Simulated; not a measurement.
# Hg2Cl8PdRb2, RPBE: a self-consistent calculation at fixed positions

Program: an electronic-structure code (development build), plane waves with its own PAW datasets. The cell matches entry 1530145 of the Crystallography Open Database, at 1.006 times its volume per atom.

## Input

Lengths are in Å, energies in eV and positions fractional. Keys for the starting density, mixing and convergence are left out.

```yaml
crystal:
  lattice:
    - [5.743265, 3.420805, 0.0]
    - [5.743265, -3.420805, 0.0]
    - [3.368263, 0.0, -9.274366]
  atoms:
    - { symbol: Hg, position: [0.1336, 0.1336, 0.6018] }
    - { symbol: Hg, position: [0.8664, 0.8664, 0.3982] }
    - { symbol: Cl, position: [0.9191, 0.9191, 0.691] }
    - { symbol: Cl, position: [0.0809, 0.0809, 0.309] }
    - { symbol: Cl, position: [0.8981, 0.3693, 0.865] }
    - { symbol: Cl, position: [0.6307, 0.1019, 0.135] }
    - { symbol: Cl, position: [0.1019, 0.6307, 0.135] }
    - { symbol: Cl, position: [0.3693, 0.8981, 0.865] }
    - { symbol: Pd, position: [0.0, 0.0, 0.0] }
    - { symbol: Rb, position: [0.3732, 0.3732, 0.8335] }
    - { symbol: Rb, position: [0.6268, 0.6268, 0.1665] }
    - { symbol: Cl, position: [0.3472, 0.3472, 0.499] }
    - { symbol: Cl, position: [0.6528, 0.6528, 0.501] }
kpoints:
  mp_grid: { grid: [3, 3, 2], shift: [0.5, 0.5, 0.0] }
magnetization:
  spin_polarized: false
scf:
  occupations: { method: fermi_dirac }
  lower_state_search: "off"
hamiltonian:
  pseudopotentials: { kind: paw }
  xc: rpbe
basis:
  ecutwfc: 420
```

## Result

- Free energy: -49864.1153 eV per cell, -3835.7012 eV per atom (its zero depends on the PAW datasets)
- Energy extrapolated to zero smearing: -49864.1151 eV per cell
- Valence electrons: 132
- k-points at the start of the run: 8
- Spin: not polarised

Electrons near each atom are the smooth valence density's integral over a sphere (radii in Å: Hg 1.40, Cl 1.28, Pd 1.40, Rb 1.40). The spheres may overlap, only waves up to 11 Å⁻¹ are summed, and the values aren't ionic charges.

| Atom | Electrons |
|---|---|
| Hg 1 | 18.58 |
| Hg 2 | 18.58 |
| Cl 3 | 6.24 |
| Cl 4 | 6.24 |
| Cl 5 | 6.27 |
| Cl 6 | 6.27 |
| Cl 7 | 6.27 |
| Cl 8 | 6.27 |
| Pd 9 | 17.43 |
| Rb 10 | 7.47 |
| Rb 11 | 7.47 |
| Cl 12 | 6.25 |
| Cl 13 | 6.25 |

Long-wave Fourier components of the smooth valence density, as its integral over the cell times exp(-iG·r), in electrons:

| h k l | d, Å | Re | Im |
|---|---|---|---|
| 0 0 1 | 9.274 | -5.48 | 0.00 |
| 0 1 0 | 5.779 | 34.0 | 0.00 |
| 1 0 0 | 5.779 | 34.0 | 0.00 |
| 1 1 1 | 5.564 | 35.1 | 0.00 |
| 1 1 0 | 5.398 | 11.1 | 0.00 |
| 0 1 1 | 5.364 | 15.7 | 0.00 |
| 1 0 1 | 5.364 | 15.7 | 0.00 |
| 0 0 2 | 4.637 | 17.9 | 0.00 |
| 0 1 -1 | 4.546 | -21.3 | 0.00 |
| 1 0 -1 | 4.546 | -21.3 | 0.00 |
| 1 1 2 | 4.322 | -7.79 | 0.00 |
| 1 1 -1 | 4.097 | 1.53 | 0.00 |
| 0 1 2 | 3.990 | 1.78 | 0.00 |
| 1 0 2 | 3.990 | 1.78 | 0.00 |

This state isn't known to be the ground state.
